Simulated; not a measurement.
# La2Pt4Si4, a composed functional: a self-consistent calculation at fixed positions

Program: an electronic-structure code (development build), plane waves with its own PAW datasets. The cell is a known structure type with other elements put in, at an estimated volume. It was generated, and needn't be a real material.

## Input

Lengths are in Å, energies in eV and positions fractional. Keys for the starting density, mixing and convergence are left out.

```yaml
crystal:
  lattice:
    - [4.368761, 0.0, 0.0]
    - [0.0, 4.368761, 0.0]
    - [0.0, 0.0, 10.086704]
  atoms:
    - { symbol: La, position: [0.0, 0.5, 0.2515] }
    - { symbol: La, position: [0.5, 0.0, 0.7485] }
    - { symbol: Pt, position: [0.0, 0.0, 0.0] }
    - { symbol: Pt, position: [0.5, 0.5, 0.0] }
    - { symbol: Pt, position: [0.0, 0.5, 0.6221] }
    - { symbol: Pt, position: [0.5, 0.0, 0.3779] }
    - { symbol: Si, position: [0.0, 0.5, 0.8665] }
    - { symbol: Si, position: [0.5, 0.0, 0.1335] }
    - { symbol: Si, position: [0.0, 0.0, 0.5] }
    - { symbol: Si, position: [0.5, 0.5, 0.5] }
kpoints:
  mp_grid: { grid: [4, 4, 2], shift: [0.0, 0.0, 0.5] }
magnetization:
  spin_polarized: false
scf:
  occupations: { method: methfessel_paxton, width: 0.0729 }
  lower_state_search: "off"
hamiltonian:
  pseudopotentials: { kind: paw }
  xc: { exchange: { pbe: 0.89, slater: 0.11 }, correlation: lyp }
basis:
  ecutwfc: 420
```

## Result

- Free energy: -64847.4219 eV per cell, -6484.7422 eV per atom (its zero depends on the PAW datasets)
- Energy extrapolated to zero smearing: -64847.4207 eV per cell
- Valence electrons: 110
- k-points at the start of the run: 6
- Spin: not polarised

Electrons near each atom are the smooth valence density's integral over a sphere (radii in Å: La 1.40, Pt 1.40, Si 1.40). The spheres may overlap, only waves up to 11 Å⁻¹ are summed, and the values aren't ionic charges.

| Atom | Electrons |
|---|---|
| La 1 | 8.20 |
| La 2 | 8.20 |
| Pt 3 | 17.04 |
| Pt 4 | 17.04 |
| Pt 5 | 17.23 |
| Pt 6 | 17.23 |
| Si 7 | 3.54 |
| Si 8 | 3.54 |
| Si 9 | 3.54 |
| Si 10 | 3.54 |

Long-wave Fourier components of the smooth valence density, as its integral over the cell times exp(-iG·r), in electrons:

| h k l | d, Å | Re | Im |
|---|---|---|---|
| 0 0 1 | 10.087 | 7.04 | 0.00 |
| 0 0 2 | 5.043 | 20.6 | 0.00 |
| 0 1 1 | 4.009 | 0.00 | -9.69 |
| 0 1 -1 | 4.009 | 0.00 | 9.69 |
| 1 0 1 | 4.009 | 0.00 | 9.69 |
| 1 0 -1 | 4.009 | 0.00 | -9.69 |
| 0 0 3 | 3.362 | 35.0 | 0.00 |
| 0 1 2 | 3.302 | 0.00 | 20.7 |
| 0 1 -2 | 3.302 | 0.00 | -20.7 |
| 1 0 2 | 3.302 | 0.00 | -20.7 |
| 1 0 -2 | 3.302 | 0.00 | 20.7 |
| 1 1 0 | 3.089 | -8.14 | 0.00 |
| 1 -1 0 | 3.089 | -8.14 | 0.00 |
| 1 1 1 | 2.954 | 33.4 | 0.00 |

This state isn't known to be the ground state.
